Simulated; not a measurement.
# Fe4As4S4, PBE: a self-consistent calculation at fixed positions

Program: an electronic-structure code (development build), plane waves with its own PAW datasets. The cell is strained, with displaced atoms. It was generated, and needn't be a real material.

## Input

Lengths are in Å, energies in eV and positions fractional. Keys for the starting density, mixing and convergence are left out.

```yaml
crystal:
  lattice:
    - [-4.857712, 0.039601, 3.269998]
    - [0.006052, -5.722305, -0.060738]
    - [4.832824, 0.029414, 3.233132]
  atoms:
    - { symbol: Fe, position: [0.274808, 0.021506, 0.277349], spin: 4.0 }
    - { symbol: Fe, position: [0.737258, 0.995668, 0.733093], spin: 4.0 }
    - { symbol: Fe, position: [0.724865, 0.493676, 0.208603], spin: -4.0 }
    - { symbol: Fe, position: [0.26323, 0.498766, 0.758049], spin: -4.0 }
    - { symbol: As, position: [0.853126, 0.874364, 0.166148] }
    - { symbol: As, position: [0.143005, 0.106909, 0.844914] }
    - { symbol: As, position: [0.162143, 0.377827, 0.356697] }
    - { symbol: As, position: [0.859249, 0.640225, 0.655364] }
    - { symbol: S, position: [0.337894, 0.865004, 0.661555] }
    - { symbol: S, position: [0.676333, 0.127359, 0.321597] }
    - { symbol: S, position: [0.6694, 0.368758, 0.836882] }
    - { symbol: S, position: [0.329488, 0.647514, 0.166581] }
kpoints:
  mp_grid: { grid: [4, 3, 4], shift: [0.0, 0.0, 0.0] }
magnetization:
  spin_polarized: true
scf:
  occupations: { method: fermi_dirac }
hamiltonian:
  pseudopotentials: { kind: paw }
  xc: pbe
basis:
  ecutwfc: 420
```

## Result

- Free energy: -40958.4244 eV per cell, -3413.2020 eV per atom (its zero depends on the PAW datasets)
- Energy extrapolated to zero smearing: -40958.3363 eV per cell
- Valence electrons: 148
- k-points at the start of the run: 26
- Spin: collinear
- Total spin moment of the cell: about -0.2 μB

Electrons near each atom are the smooth valence density's integral over a sphere (radii in Å: Fe 1.40, As 1.40, S 1.32). The spheres may overlap, only waves up to 11 Å⁻¹ are summed, and the values aren't ionic charges. The spin moments are the program's own, from other spheres that don't overlap.

| Atom | Electrons | Spin moment, μB |
|---|---|---|
| Fe 1 | 16.26 | 0.52 |
| Fe 2 | 16.25 | 0.50 |
| Fe 3 | 16.20 | -0.66 |
| Fe 4 | 16.19 | -0.47 |
| As 5 | 14.35 | -0.01 |
| As 6 | 14.28 | -0.01 |
| As 7 | 14.34 | 0.01 |
| As 8 | 14.23 | 0.01 |
| S 9 | 5.53 | 0.01 |
| S 10 | 5.57 | 0.01 |
| S 11 | 5.52 | 0.00 |
| S 12 | 5.44 | 0.00 |

Long-wave Fourier components of the smooth valence density, as its integral over the cell times exp(-iG·r), in electrons:

| h k l | d, Å | Re | Im |
|---|---|---|---|
| 0 1 0 | 5.721 | 1.96 | 0.36 |
| 1 0 0 | 5.418 | 15.3 | -0.65 |
| 0 0 1 | 5.380 | -0.80 | 0.43 |
| 1 0 -1 | 4.845 | -0.79 | 1.62 |
| 1 -1 0 | 3.971 | 19.7 | -0.72 |
| 0 1 -1 | 3.952 | 9.27 | -0.25 |
| 1 1 0 | 3.898 | -16.7 | 3.00 |
| 0 1 1 | 3.888 | 3.29 | 0.18 |
| 1 -1 -1 | 3.701 | 33.6 | -2.43 |
| 1 1 -1 | 3.694 | 37.5 | -5.24 |
| 1 0 1 | 3.251 | -0.31 | 6.79 |
| 2 0 -1 | 2.902 | -0.28 | -3.64 |
| 1 0 -2 | 2.884 | -35.7 | -1.66 |
| 0 2 0 | 2.861 | 43.4 | -0.83 |

This state isn't known to be the ground state.
